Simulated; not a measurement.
# Be5Se5, PBE: a self-consistent calculation at fixed positions

Program: an electronic-structure code (development build), plane waves with its own PAW datasets. The cell is a slab in vacuum. It was generated, and needn't be a real material.

## Input

Lengths are in Å, energies in eV and positions fractional. Keys for the starting density, mixing and convergence are left out.

```yaml
crystal:
  lattice:
    - [3.742124, 0.0, 0.0]
    - [1.838171, 3.293441, 0.0]
    - [0.0, 0.0, 30.68741826]
  atoms:
    - { symbol: Be, position: [0.290211, 0.255665, 0.34351578] }
    - { symbol: Be, position: [0.556706, 0.724454, 0.43213374] }
    - { symbol: Be, position: [0.85664, 0.014858, 0.52217643] }
    - { symbol: Be, position: [0.2201, 0.372164, 0.61837656] }
    - { symbol: Be, position: [0.548169, 0.699185, 0.72301352] }
    - { symbol: Se, position: [0.294136, 0.347504, 0.27698648] }
    - { symbol: Se, position: [0.617664, 0.678585, 0.36867701] }
    - { symbol: Se, position: [0.838171, 0.000897, 0.4604594] }
    - { symbol: Se, position: [0.261591, 0.352009, 0.55143797] }
    - { symbol: Se, position: [0.504171, 0.735247, 0.65111667] }
kpoints:
  mp_grid: { grid: [6, 6, 1], shift: [0.5, 0.5, 0.0] }
magnetization:
  spin_polarized: false
scf:
  occupations: { method: fermi_dirac }
  lower_state_search: "off"
hamiltonian:
  pseudopotentials: { kind: paw }
  xc: pbe
efield:
  axis: 3
  dipole_correction: true
basis:
  ecutwfc: 420
```

## Result

- Free energy: -27809.8844 eV per cell, -2780.9884 eV per atom (its zero depends on the PAW datasets)
- Energy extrapolated to zero smearing: -27809.8357 eV per cell
- Valence electrons: 90
- k-points at the start of the run: 18
- Spin: not polarised

Electrons near each atom are the smooth valence density's integral over a sphere (radii in Å: Be 1.31, Se 1.40). The spheres may overlap, only waves up to 11 Å⁻¹ are summed, and the values aren't ionic charges.

| Atom | Electrons |
|---|---|
| Be 1 | 2.24 |
| Be 2 | 2.44 |
| Be 3 | 2.41 |
| Be 4 | 1.97 |
| Be 5 | 1.23 |
| Se 6 | 14.75 |
| Se 7 | 15.35 |
| Se 8 | 15.41 |
| Se 9 | 15.27 |
| Se 10 | 15.15 |

Long-wave Fourier components of the smooth valence density, as its integral over the cell times exp(-iG·r), in electrons:

| h k l | d, Å | Re | Im |
|---|---|---|---|
| 0 0 1 | 30.687 | -59.9 | -12.2 |
| 0 0 2 | 15.344 | 5.95 | 4.18 |
| 0 0 3 | 10.229 | 15.8 | 9.22 |
| 0 0 4 | 7.672 | -3.05 | -4.17 |
| 0 0 5 | 6.138 | -7.73 | -9.96 |
| 0 0 6 | 5.115 | 3.75 | 6.37 |
| 0 0 7 | 4.384 | -1.14 | 12.0 |
| 0 0 8 | 3.836 | 2.39 | -14.6 |
| 0 0 9 | 3.410 | 9.51 | -7.62 |
| 0 1 0 | 3.293 | -8.07 | 3.20 |
| 0 1 1 | 3.275 | -8.10 | 0.66 |
| 0 1 -1 | 3.275 | 8.65 | -7.21 |
| 1 0 0 | 3.268 | -18.7 | -4.96 |
| 1 0 1 | 3.249 | 8.65 | -3.81 |

This state isn't known to be the ground state.
